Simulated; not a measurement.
# O6NaVRb2, a composed functional: a self-consistent calculation at fixed positions

Program: an electronic-structure code (development build), plane waves with its own PAW datasets. The cell is a known structure type with other elements put in, at an estimated volume. It was generated, and needn't be a real material.

## Input

Lengths are in Å, energies in eV and positions fractional. Keys for the starting density, mixing and convergence are left out.

```yaml
crystal:
  lattice:
    - [0.0, 4.106806, 4.106806]
    - [4.106806, 0.0, 4.106806]
    - [4.106806, 4.106806, 0.0]
  atoms:
    - { symbol: O, position: [0.77, 0.23, 0.23] }
    - { symbol: O, position: [0.23, 0.77, 0.23] }
    - { symbol: O, position: [0.23, 0.77, 0.77] }
    - { symbol: O, position: [0.77, 0.23, 0.77] }
    - { symbol: O, position: [0.23, 0.23, 0.77] }
    - { symbol: O, position: [0.77, 0.77, 0.23] }
    - { symbol: Na, position: [0.5, 0.5, 0.5] }
    - { symbol: V, position: [0.0, 0.0, 0.0] }
    - { symbol: Rb, position: [0.25, 0.25, 0.25] }
    - { symbol: Rb, position: [0.75, 0.75, 0.75] }
kpoints:
  mp_grid: { grid: [4, 4, 4], shift: [0.0, 0.0, 0.0] }
magnetization:
  spin_polarized: false
scf:
  occupations: { method: fermi_dirac }
  lower_state_search: "off"
hamiltonian:
  pseudopotentials: { kind: paw }
  xc:
    exchange: { pbe: { weight: 1.0, kappa: 0.894, mu: 0.1169 } }
    correlation: pbe
basis:
  ecutwfc: 420
```

## Result

- Free energy: -14116.1804 eV per cell, -1411.6180 eV per atom (its zero depends on the PAW datasets)
- Energy extrapolated to zero smearing: -14115.9449 eV per cell
- Valence electrons: 76
- k-points at the start of the run: 8
- Spin: not polarised

Electrons near each atom are the smooth valence density's integral over a sphere (radii in Å: O 0.95, Na 1.40, V 1.40, Rb 1.40). The spheres may overlap, only waves up to 11 Å⁻¹ are summed, and the values aren't ionic charges.

| Atom | Electrons |
|---|---|
| O 1 | 5.46 |
| O 2 | 5.46 |
| O 3 | 5.46 |
| O 4 | 5.46 |
| O 5 | 5.46 |
| O 6 | 5.46 |
| Na 7 | 8.76 |
| V 8 | 13.79 |
| Rb 9 | 7.52 |
| Rb 10 | 7.52 |

Long-wave Fourier components of the smooth valence density, as its integral over the cell times exp(-iG·r), in electrons:

| h k l | d, Å | Re | Im |
|---|---|---|---|
| 0 0 1 | 4.742 | 6.65 | 0.00 |
| 0 1 0 | 4.742 | 6.65 | 0.00 |
| 1 0 0 | 4.742 | 6.65 | 0.00 |
| 1 1 1 | 4.742 | 6.65 | 0.00 |
| 0 1 1 | 4.107 | 16.3 | 0.00 |
| 1 0 1 | 4.107 | 16.3 | 0.00 |
| 1 1 0 | 4.107 | 16.3 | 0.00 |
| 0 1 -1 | 2.904 | 14.5 | 0.00 |
| 1 0 -1 | 2.904 | 14.5 | 0.00 |
| 1 1 2 | 2.904 | 14.5 | 0.00 |
| 1 -1 0 | 2.904 | 14.5 | 0.00 |
| 1 2 1 | 2.904 | 14.5 | 0.00 |
| 2 1 1 | 2.904 | 14.5 | 0.00 |
| 0 1 2 | 2.477 | -0.03 | 0.00 |

This state isn't known to be the ground state.
